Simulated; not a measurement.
# Rb2NaCrF6, PBE +U: a self-consistent calculation at fixed positions

Program: an electronic-structure code (development build), plane waves with its own PAW datasets. The cell is a slab in vacuum. It was generated, and needn't be a real material.

## Input

Lengths are in Å, energies in eV and positions fractional. Keys for the starting density, mixing and convergence are left out.

```yaml
crystal:
  lattice:
    - [6.030816, 0.0, 0.0]
    - [3.128799, -5.213699, 0.0]
    - [0.0, 0.0, 20.87844846]
  atoms:
    - { symbol: Rb, position: [0.297559, 0.288415, 0.41949258] }
    - { symbol: Rb, position: [0.929792, 0.981939, 0.53183477] }
    - { symbol: Na, position: [0.604624, 0.648167, 0.47568963] }
    - { symbol: Cr, position: [0.250357, 0.322291, 0.59288163], spin: 3.0 }
    - { symbol: F, position: [0.80124, 0.304628, 0.41022392] }
    - { symbol: F, position: [0.41628, 0.472725, 0.53903831] }
    - { symbol: F, position: [0.420304, 0.99677, 0.53555136] }
    - { symbol: F, position: [0.795965, 0.802758, 0.41275381] }
    - { symbol: F, position: [0.274741, 0.799102, 0.40711838] }
    - { symbol: F, position: [0.968626, 0.492059, 0.53580616] }
kpoints:
  mp_grid: { grid: [4, 4, 1], shift: [0.5, 0.0, 0.0] }
magnetization:
  spin_polarized: true
scf:
  occupations: { method: fermi_dirac }
hamiltonian:
  pseudopotentials: { kind: paw }
  xc: pbe
  hubbard:
    projectors: all-electron-ortho-atomic
    sites: [{ species: Cr, l: d, u_eff: 2.99 }]
efield:
  axis: 3
  dipole_correction: true
basis:
  ecutwfc: 420
```

## Result

- Free energy: -16250.1633 eV per cell, -1625.0163 eV per atom (its zero depends on the PAW datasets)
- Energy extrapolated to zero smearing: -16250.0895 eV per cell
- Valence electrons: 83
- k-points at the start of the run: 8
- Spin: collinear
- Total spin moment of the cell: about 3.0 μB

Electrons near each atom are the smooth valence density's integral over a sphere (radii in Å: Rb 1.40, Na 1.40, Cr 1.40, F 0.96). The spheres may overlap, only waves up to 11 Å⁻¹ are summed, and the values aren't ionic charges. The spin moments are the program's own, from other spheres that don't overlap.

| Atom | Electrons | Spin moment, μB |
|---|---|---|
| Rb 1 | 7.45 | 0.00 |
| Rb 2 | 7.45 | 0.00 |
| Na 3 | 8.51 | 0.00 |
| Cr 4 | 13.17 | 2.92 |
| F 5 | 6.52 | -0.37 |
| F 6 | 6.68 | 0.00 |
| F 7 | 6.68 | 0.01 |
| F 8 | 6.53 | -0.36 |
| F 9 | 6.51 | -0.41 |
| F 10 | 6.70 | -0.01 |

Eigenvalues of the Hubbard occupation matrices (spin up; spin down):

- Cr 4 3d: 0.20 0.97 0.97 0.99 0.99; 0.04 0.05 0.05 0.07 0.11

Long-wave Fourier components of the smooth valence density, as the integral over the cell of the density times exp(-iG·r), in electrons:

| h k l | d, Å | Re | Im |
|---|---|---|---|
| 0 0 1 | 20.878 | -74.8 | -2.92 |
| 0 0 2 | 10.439 | 53.0 | 3.91 |
| 0 0 3 | 6.960 | -25.0 | -1.73 |
| 1 1 0 | 5.269 | -12.1 | 0.34 |
| 0 0 4 | 5.220 | -0.61 | -3.53 |
| 0 1 0 | 5.214 | -9.43 | -4.82 |
| 1 0 0 | 5.171 | -4.30 | -9.53 |
| 1 1 1 | 5.109 | 5.73 | -6.23 |
| 1 1 -1 | 5.109 | 15.3 | 7.05 |
| 0 1 1 | 5.058 | 15.7 | 0.55 |
| 0 1 -1 | 5.058 | 1.37 | 6.03 |
| 1 0 1 | 5.019 | 12.3 | 7.76 |
| 1 0 -1 | 5.019 | -3.46 | 7.28 |
| 1 1 2 | 4.704 | 1.77 | 8.44 |

This state isn't known to be the ground state.
